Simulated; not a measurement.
# Nb2IrBa3O9, a composed functional: a self-consistent calculation at fixed positions

Program: an electronic-structure code (development build), plane waves with its own PAW datasets. The cell is a known structure type with other elements put in, at an estimated volume. It was generated, and needn't be a real material.

## Input

Lengths are in Å, energies in eV and positions fractional. Keys for the starting density, mixing and convergence are left out.

```yaml
crystal:
  lattice:
    - [2.941742, 5.095233, 0.0]
    - [-2.941732, 5.095233, 0.0]
    - [0.0, 0.0, 7.23092]
  atoms:
    - { symbol: Nb, position: [0.3333, 0.3334, 0.174] }
    - { symbol: Nb, position: [0.6667, 0.6666, 0.826] }
    - { symbol: Ir, position: [0.0, 0.0, 0.5] }
    - { symbol: Ba, position: [0.0, 0.0, 0.0] }
    - { symbol: Ba, position: [0.3333, 0.3334, 0.6659] }
    - { symbol: Ba, position: [0.6667, 0.6666, 0.3341] }
    - { symbol: O, position: [0.5, 0.5, 0.0] }
    - { symbol: O, position: [0.0, 0.5, 0.0] }
    - { symbol: O, position: [0.5, 0.0, 0.0] }
    - { symbol: O, position: [0.1732, 0.1732, 0.3216] }
    - { symbol: O, position: [0.6536, 0.1732, 0.3216] }
    - { symbol: O, position: [0.1732, 0.6536, 0.3216] }
    - { symbol: O, position: [0.3464, 0.8268, 0.6784] }
    - { symbol: O, position: [0.8268, 0.8268, 0.6784] }
    - { symbol: O, position: [0.8268, 0.3464, 0.6784] }
kpoints:
  mp_grid: { grid: [4, 4, 3], shift: [0.0, 0.0, 0.5] }
magnetization:
  spin_polarized: false
scf:
  occupations: { method: fermi_dirac }
  lower_state_search: "off"
hamiltonian:
  pseudopotentials: { kind: paw }
  xc: { exchange: rpbe, correlation: pbe }
basis:
  ecutwfc: 420
```

## Result

- Free energy: -44081.4695 eV per cell, -2938.7646 eV per atom (its zero depends on the PAW datasets)
- Energy extrapolated to zero smearing: -44081.3735 eV per cell
- Valence electrons: 127
- k-points at the start of the run: 17
- Spin: not polarised

Electrons near each atom are the smooth valence density's integral over a sphere (radii in Å: Nb 1.40, Ir 1.40, Ba 1.40, O 0.95). The spheres may overlap, only waves up to 11 Å⁻¹ are summed, and the values aren't ionic charges.

| Atom | Electrons |
|---|---|
| Nb 1 | 11.91 |
| Nb 2 | 11.91 |
| Ir 3 | 15.79 |
| Ba 4 | 7.40 |
| Ba 5 | 7.38 |
| Ba 6 | 7.38 |
| O 7 | 5.70 |
| O 8 | 5.70 |
| O 9 | 5.70 |
| O 10 | 5.70 |
| O 11 | 5.70 |
| O 12 | 5.70 |
| O 13 | 5.70 |
| O 14 | 5.70 |
| O 15 | 5.70 |

Long-wave Fourier components of the smooth valence density, as its integral over the cell times exp(-iG·r), in electrons:

| h k l | d, Å | Re | Im |
|---|---|---|---|
| 0 0 1 | 7.231 | -2.68 | 0.00 |
| 1 0 0 | 5.095 | 2.37 | 0.00 |
| 1 1 0 | 5.095 | 2.37 | 0.00 |
| 0 1 0 | 5.095 | 2.35 | 0.00 |
| 1 0 1 | 4.165 | -29.6 | 0.00 |
| 1 0 -1 | 4.165 | -0.93 | 0.00 |
| 1 1 1 | 4.165 | -0.93 | 0.00 |
| 1 1 -1 | 4.165 | -29.6 | 0.00 |
| 0 1 1 | 4.165 | -29.6 | 0.00 |
| 0 1 -1 | 4.165 | -0.93 | 0.00 |
| 0 0 2 | 3.615 | -1.17 | 0.00 |
| 1 0 2 | 2.949 | 4.46 | 0.00 |
| 1 0 -2 | 2.949 | 19.6 | 0.00 |
| 1 1 2 | 2.949 | 19.6 | 0.00 |

This state isn't known to be the ground state.
